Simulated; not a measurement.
# Cu2Zr2O4, PBEsol: a self-consistent calculation at fixed positions

Program: an electronic-structure code (development build), plane waves with its own PAW datasets. The cell is a known structure type with other elements put in, at an estimated volume. It was generated, and needn't be a real material.

## Input

Lengths are in Å, energies in eV and positions fractional. Keys for the starting density, mixing and convergence are left out.

```yaml
crystal:
  lattice:
    - [1.53014857, 2.96826403, -5.87431238]
    - [2.845787, -1.48413201, 0.0]
    - [-1.53014857, 2.96826403, 5.87431238]
  atoms:
    - { symbol: Cu, position: [0.0, 0.0, 0.5], spin: 1, spin_axis: [0.93741, 0.33164, -0.10617] }
    - { symbol: Cu, position: [0.5, 0.0, 0.0], spin: 1, spin_axis: [-0.03776, 0.41579, -0.90868] }
    - { symbol: Zr, position: [0.0, 0.0, 0.0] }
    - { symbol: Zr, position: [0.5, 0.0, 0.5] }
    - { symbol: O, position: [0.1365, 0.832, 0.2795] }
    - { symbol: O, position: [0.6365, 0.832, 0.7795] }
    - { symbol: O, position: [0.3635, 0.168, 0.2205] }
    - { symbol: O, position: [0.8635, 0.168, 0.7205] }
kpoints:
  mp_grid: { grid: [4, 6, 4], shift: [0.0, 0.0, 0.0] }
magnetization:
  noncollinear: true
  spin_orbit: false
scf:
  occupations: { method: fermi_dirac }
hamiltonian:
  pseudopotentials: { kind: paw }
  xc: pbesol
basis:
  ecutwfc: 420
```

## Result

- Free energy: -23676.9915 eV per cell, -2959.6239 eV per atom (its zero depends on the PAW datasets)
- Energy extrapolated to zero smearing: -23676.9344 eV per cell
- Valence electrons: 86
- k-points at the start of the run: 52
- Spin: spinor wavefunctions, with every site's spin moment under 0.01 μB

Electrons near each atom are the smooth valence density's integral over a sphere (radii in Å: Cu 1.40, Zr 1.40, O 0.95). The spheres may overlap, only waves up to 11 Å⁻¹ are summed, and the values aren't ionic charges.

| Atom | Electrons |
|---|---|
| Cu 1 | 18.31 |
| Cu 2 | 18.31 |
| Zr 3 | 11.86 |
| Zr 4 | 11.86 |
| O 5 | 6.01 |
| O 6 | 6.01 |
| O 7 | 6.01 |
| O 8 | 6.01 |

Long-wave Fourier components of the smooth valence density, as its integral over the cell times exp(-iG·r), in electrons:

| h k l | d, Å | Re | Im |
|---|---|---|---|
| 1 0 -1 | 5.874 | -2.12 | 0.00 |
| 2 0 -2 | 2.937 | 36.9 | 0.00 |
| 1 1 -1 | 2.777 | -23.5 | 0.00 |
| 0 1 0 | 2.754 | 47.1 | 0.00 |
| 1 0 1 | 2.613 | -31.2 | 0.00 |
| 1 -1 1 | 2.613 | -31.2 | 0.00 |
| 2 0 0 | 2.501 | 33.5 | 0.00 |
| 0 1 -2 | 2.501 | 33.5 | 0.00 |
| 2 1 -2 | 2.322 | 19.7 | 0.00 |
| 0 0 2 | 2.288 | 19.8 | 0.00 |
| 2 -1 0 | 2.288 | 19.8 | 0.00 |
| 1 -1 -1 | 2.282 | -2.25 | 0.00 |
| 3 0 -1 | 2.080 | -7.80 | 0.00 |
| 1 1 -3 | 2.080 | -7.81 | 0.00 |

This state isn't known to be the ground state.
